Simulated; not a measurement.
# Ni4Sb4, revPBE: a self-consistent calculation at fixed positions

Program: an electronic-structure code (development build), plane waves with its own PAW datasets. The cell is strained, with displaced atoms. It was generated, and needn't be a real material.

## Input

Lengths are in Å, energies in eV and positions fractional. Keys for the starting density, mixing and convergence are left out.

```yaml
crystal:
  lattice:
    - [3.571759, 0.250274, -4.946363]
    - [-1.72998, 3.255985, -0.123397]
    - [3.83519, 0.030913, 5.148464]
  atoms:
    - { symbol: Ni, position: [0.996333, 0.995319, 0.977086] }
    - { symbol: Ni, position: [0.502695, 0.993597, 0.503067] }
    - { symbol: Ni, position: [0.257874, 0.019735, 0.743232] }
    - { symbol: Ni, position: [0.716933, 0.982259, 0.244362] }
    - { symbol: Sb, position: [0.034751, 0.70492, 0.295613] }
    - { symbol: Sb, position: [0.530309, 0.645397, 0.772633] }
    - { symbol: Sb, position: [0.453767, 0.348608, 0.200708] }
    - { symbol: Sb, position: [0.976052, 0.335418, 0.696666] }
kpoints:
  mp_grid: { grid: [4, 5, 3], shift: [0.0, 0.0, 0.5] }
magnetization:
  spin_polarized: false
scf:
  occupations: { method: methfessel_paxton, width: 0.1153 }
  lower_state_search: "off"
hamiltonian:
  pseudopotentials: { kind: paw }
  xc: revpbe
basis:
  ecutwfc: 420
```

## Result

- Free energy: -49335.3301 eV per cell, -6166.9163 eV per atom (its zero depends on the PAW datasets)
- Energy extrapolated to zero smearing: -49335.3304 eV per cell
- Valence electrons: 132
- k-points at the start of the run: 31
- Spin: not polarised

Electrons near each atom are the smooth valence density's integral over a sphere (radii in Å: Ni 1.38, Sb 1.40). The spheres may overlap, only waves up to 11 Å⁻¹ are summed, and the values aren't ionic charges.

| Atom | Electrons |
|---|---|
| Ni 1 | 18.06 |
| Ni 2 | 18.28 |
| Ni 3 | 18.49 |
| Ni 4 | 18.31 |
| Sb 5 | 13.34 |
| Sb 6 | 13.47 |
| Sb 7 | 13.48 |
| Sb 8 | 13.49 |

Long-wave Fourier components of the smooth valence density, as its integral over the cell times exp(-iG·r), in electrons:

| h k l | d, Å | Re | Im |
|---|---|---|---|
| 0 0 1 | 5.633 | -2.35 | 2.97 |
| 1 0 0 | 5.495 | -3.91 | -1.71 |
| 1 0 -1 | 5.038 | -2.50 | -3.05 |
| 0 1 -1 | 3.527 | -5.53 | -0.98 |
| 1 -1 0 | 3.379 | 3.82 | 0.15 |
| 1 0 1 | 3.336 | 38.9 | 4.15 |
| 0 1 0 | 3.317 | 37.9 | 1.58 |
| 1 -1 1 | 3.126 | 35.9 | 2.03 |
| 1 0 -2 | 3.033 | 4.49 | -4.61 |
| 2 0 -1 | 2.968 | 3.48 | -0.48 |
| 1 1 -1 | 2.832 | -27.2 | 1.35 |
| 0 0 2 | 2.816 | -29.0 | -2.00 |
| 2 0 0 | 2.747 | 30.9 | -3.43 |
| 0 1 -2 | 2.743 | 28.0 | -4.72 |

This state isn't known to be the ground state.
